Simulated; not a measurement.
# I6Cs2Pt, a composed functional: a self-consistent calculation at fixed positions

Program: an electronic-structure code (development build), plane waves with its own PAW datasets. The cell is strained, with displaced atoms. It was generated, and needn't be a real material.

## Input

Lengths are in Å, energies in eV and positions fractional. Keys for the starting density, mixing and convergence are left out.

```yaml
crystal:
  lattice:
    - [-0.019842, 5.73087, 5.697533]
    - [5.663389, 0.016201, 5.66149]
    - [5.664324, 5.695762, 0.015267]
  atoms:
    - { symbol: I, position: [0.749515, 0.235898, 0.240292] }
    - { symbol: I, position: [0.191862, 0.779068, 0.246746] }
    - { symbol: I, position: [0.224637, 0.801978, 0.72818] }
    - { symbol: I, position: [0.776478, 0.180061, 0.82047] }
    - { symbol: I, position: [0.257732, 0.243274, 0.74224] }
    - { symbol: I, position: [0.737189, 0.797372, 0.225035] }
    - { symbol: Cs, position: [0.254234, 0.235604, 0.194744] }
    - { symbol: Cs, position: [0.747911, 0.727697, 0.789698] }
    - { symbol: Pt, position: [0.014447, 0.989606, 0.034873] }
kpoints:
  mp_grid: { grid: [2, 2, 2], shift: [0, 0, 0] }
magnetization:
  spin_polarized: false
scf:
  occupations: { method: fermi_dirac }
hamiltonian:
  pseudopotentials: { kind: paw }
  xc: { exchange: pbesol, correlation: pbesol, exx: { coeff: 0.323 } }
basis:
  ecutwfc: 420
```

## Result

The hybrid ran on the mesh above. Its free energy and density were then corrected to a 3×3×3 mesh, by adding the change that a PBEsol run showed between the two meshes.

- Free energy: -68481.0701 eV per cell, -7609.0078 eV per atom (its zero depends on the PAW datasets)
- Valence electrons: 138
- k-points at the start of the run: 8
- Spin: not polarised

Electrons near each atom are the smooth valence density's integral over a sphere (radii in Å: I 1.40, Cs 1.40, Pt 1.40). The spheres may overlap, only waves up to 11 Å⁻¹ are summed, and the values aren't ionic charges.

| Atom | Electrons |
|---|---|
| I 1 | 15.12 |
| I 2 | 15.48 |
| I 3 | 15.07 |
| I 4 | 15.19 |
| I 5 | 15.07 |
| I 6 | 15.08 |
| Cs 7 | 6.68 |
| Cs 8 | 6.68 |
| Pt 9 | 17.32 |

Long-wave Fourier components of the smooth valence density, as the integral over the cell of the density times exp(-iG·r), in electrons:

| h k l | d, Å | Re | Im |
|---|---|---|---|
| 1 0 0 | 6.598 | 23.9 | -0.55 |
| 1 1 1 | 6.567 | 22.0 | -4.08 |
| 0 0 1 | 6.544 | 26.8 | -4.52 |
| 0 1 0 | 6.542 | 35.9 | 0.76 |
| 1 0 1 | 5.705 | 33.8 | 6.13 |
| 0 1 1 | 5.674 | 31.9 | -6.90 |
| 1 1 0 | 5.672 | 30.9 | 6.86 |
| 2 1 1 | 4.040 | -1.20 | -2.31 |
| 1 -1 0 | 4.030 | 1.87 | -3.95 |
| 1 0 -1 | 4.019 | -4.10 | 11.4 |
| 1 1 2 | 4.016 | -2.70 | -1.62 |
| 0 1 -1 | 4.004 | 1.18 | -2.42 |
| 1 2 1 | 4.004 | -1.67 | 8.28 |
| 2 0 1 | 3.450 | -6.34 | -4.01 |

This state isn't known to be the ground state.
